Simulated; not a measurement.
# Zr2Ti2, PBE with spin-orbit coupling: a self-consistent calculation at fixed positions

Program: an electronic-structure code (development build), plane waves with its own PAW datasets. The cell is a known structure type with other elements put in, at an estimated volume. It was generated, and needn't be a real material.

## Input

Lengths are in Å, energies in eV and positions fractional. Keys for the starting density, mixing and convergence are left out.

```yaml
crystal:
  lattice:
    - [3.22208544, 3.22208544, 0.0]
    - [3.22208544, -3.22208544, 0.0]
    - [0.0, 0.0, 3.22208544]
  atoms:
    - { symbol: Zr, position: [0.0, 0.0, 0.0] }
    - { symbol: Zr, position: [0.5, 0.5, 0.0] }
    - { symbol: Ti, position: [0.0, 0.5, 0.5], spin: 1, spin_axis: [0.0, 0.0, 1.0] }
    - { symbol: Ti, position: [0.5, 0.0, 0.5], spin: 1, spin_axis: [0.0, 0.0, 1.0] }
kpoints:
  mp_grid: { grid: [4, 4, 6], shift: [0.5, 0.5, 0.0] }
magnetization:
  noncollinear: true
  spin_orbit: true
scf:
  occupations: { method: gaussian, width: 0.2719 }
hamiltonian:
  pseudopotentials: { kind: paw_fr }
  xc: pbe
basis:
  ecutwfc: 420
```

## Result

- Free energy: -13367.7191 eV per cell, -3341.9298 eV per atom (its zero depends on the PAW datasets)
- Energy extrapolated to zero smearing: -13367.6004 eV per cell
- Valence electrons: 48
- k-points at the start of the run: 12
- Spin: spinor wavefunctions, with every site's spin moment under 0.01 μB

Electrons near each atom are the smooth valence density's integral over a sphere (radii in Å: Zr 1.40, Ti 1.40). The spheres may overlap, only waves up to 11 Å⁻¹ are summed, and the values aren't ionic charges.

| Atom | Electrons |
|---|---|
| Zr 1 | 10.49 |
| Zr 2 | 10.49 |
| Ti 3 | 11.25 |
| Ti 4 | 11.25 |

Long-wave Fourier components of the smooth valence density, as the integral over the cell of the density times exp(-iG·r), in electrons:

| h k l | d, Å | Re | Im |
|---|---|---|---|
| 1 1 0 | 3.222 | -2.52 | 0.00 |
| 0 0 1 | 3.222 | -2.55 | 0.00 |
| 1 -1 0 | 3.222 | -2.52 | 0.00 |
| 1 1 1 | 2.278 | 19.3 | 0.00 |
| 1 1 -1 | 2.278 | 19.3 | 0.00 |
| 2 0 0 | 2.278 | 19.3 | 0.00 |
| 0 2 0 | 2.278 | 19.3 | 0.00 |
| 1 -1 1 | 2.278 | 19.3 | 0.00 |
| 1 -1 -1 | 2.278 | 19.3 | 0.00 |
| 2 0 1 | 1.860 | -3.31 | 0.00 |
| 2 0 -1 | 1.860 | -3.31 | 0.00 |
| 0 2 1 | 1.860 | -3.31 | 0.00 |
| 0 2 -1 | 1.860 | -3.31 | 0.00 |
| 2 2 0 | 1.611 | 10.7 | 0.00 |

This state isn't known to be the ground state.
